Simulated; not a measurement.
# Cd8Ho4, PBE: a self-consistent calculation at fixed positions

Program: an electronic-structure code (development build), plane waves with its own PAW datasets. The cell is a known structure type with other elements put in, at an estimated volume. It was generated, and needn't be a real material.

## Input

Lengths are in Å, energies in eV and positions fractional. Keys for the starting density, mixing and convergence are left out.

```yaml
crystal:
  lattice:
    - [0.0, 7.89339669, 0.0]
    - [5.00616965, 0.0, 0.0]
    - [-5.00616965, 0.0, 8.5239285]
  atoms:
    - { symbol: Cd, position: [0.035, 0.162, 0.162] }
    - { symbol: Cd, position: [0.535, 0.162, 0.662] }
    - { symbol: Cd, position: [0.465, 0.162, 0.162] }
    - { symbol: Cd, position: [0.965, 0.162, 0.662] }
    - { symbol: Cd, position: [0.465, 0.838, 0.338] }
    - { symbol: Cd, position: [0.965, 0.838, 0.838] }
    - { symbol: Cd, position: [0.035, 0.838, 0.338] }
    - { symbol: Cd, position: [0.535, 0.838, 0.838] }
    - { symbol: Ho, position: [0.25, 0.532, 0.532], spin: 4.0 }
    - { symbol: Ho, position: [0.75, 0.532, 0.032], spin: 4.0 }
    - { symbol: Ho, position: [0.25, 0.468, 0.968], spin: 4.0 }
    - { symbol: Ho, position: [0.75, 0.468, 0.468], spin: 4.0 }
kpoints:
  mp_grid: { grid: [3, 4, 2], shift: [0.0, 0.0, 0.5] }
magnetization:
  spin_polarized: true
scf:
  occupations: { method: cold, width: 0.012 }
hamiltonian:
  pseudopotentials: { kind: paw }
  xc: pbe
basis:
  ecutwfc: 420
```

## Result

- Free energy: -111316.5603 eV per cell, -9276.3800 eV per atom (its zero depends on the PAW datasets)
- Energy extrapolated to zero smearing: -111316.5602 eV per cell
- Valence electrons: 244
- k-points at the start of the run: 12 (the crystal's symmetry wasn't imposed)
- Spin: collinear

Electrons near each atom are the smooth valence density's integral over a sphere (radii in Å: Cd 1.40, Ho 1.40). The spheres may overlap, only waves up to 11 Å⁻¹ are summed, and the values aren't ionic charges. The spin moments are the program's own, from other spheres that don't overlap.

| Atom | Electrons | Spin moment, μB |
|---|---|---|
| Cd 1 | 18.76 | 0.01 |
| Cd 2 | 18.76 | 0.01 |
| Cd 3 | 18.76 | 0.01 |
| Cd 4 | 18.76 | 0.01 |
| Cd 5 | 18.76 | 0.01 |
| Cd 6 | 18.76 | 0.01 |
| Cd 7 | 18.76 | 0.01 |
| Cd 8 | 18.76 | 0.01 |
| Ho 9 | 18.74 | 3.45 |
| Ho 10 | 18.74 | 3.45 |
| Ho 11 | 18.74 | 3.45 |
| Ho 12 | 18.74 | 3.45 |

Long-wave Fourier components of the smooth valence density, as the integral over the cell of the density times exp(-iG·r), in electrons:

| h k l | d, Å | Re | Im |
|---|---|---|---|
| 1 0 1 | 5.792 | -11.9 | 0.00 |
| 1 0 -1 | 5.792 | 11.9 | 0.00 |
| 0 1 0 | 4.317 | 4.12 | 0.00 |
| 0 1 -2 | 4.317 | 4.12 | 0.00 |
| 0 0 2 | 4.262 | 2.00 | 0.00 |
| 2 0 0 | 3.947 | 50.7 | 0.00 |
| 1 1 1 | 3.001 | -42.1 | 0.01 |
| 1 1 -3 | 3.001 | 42.1 | 0.00 |
| 1 -1 3 | 3.001 | -42.1 | -0.01 |
| 1 -1 -1 | 3.001 | 42.1 | 0.00 |
| 2 1 0 | 2.913 | 102 | -0.01 |
| 2 1 -2 | 2.913 | 102 | 0.01 |
| 2 -1 0 | 2.913 | 102 | -0.01 |
| 2 -1 2 | 2.913 | 102 | 0.01 |

This state isn't known to be the ground state. An open f shell has many self-consistent states, and a run often ends in a higher one.
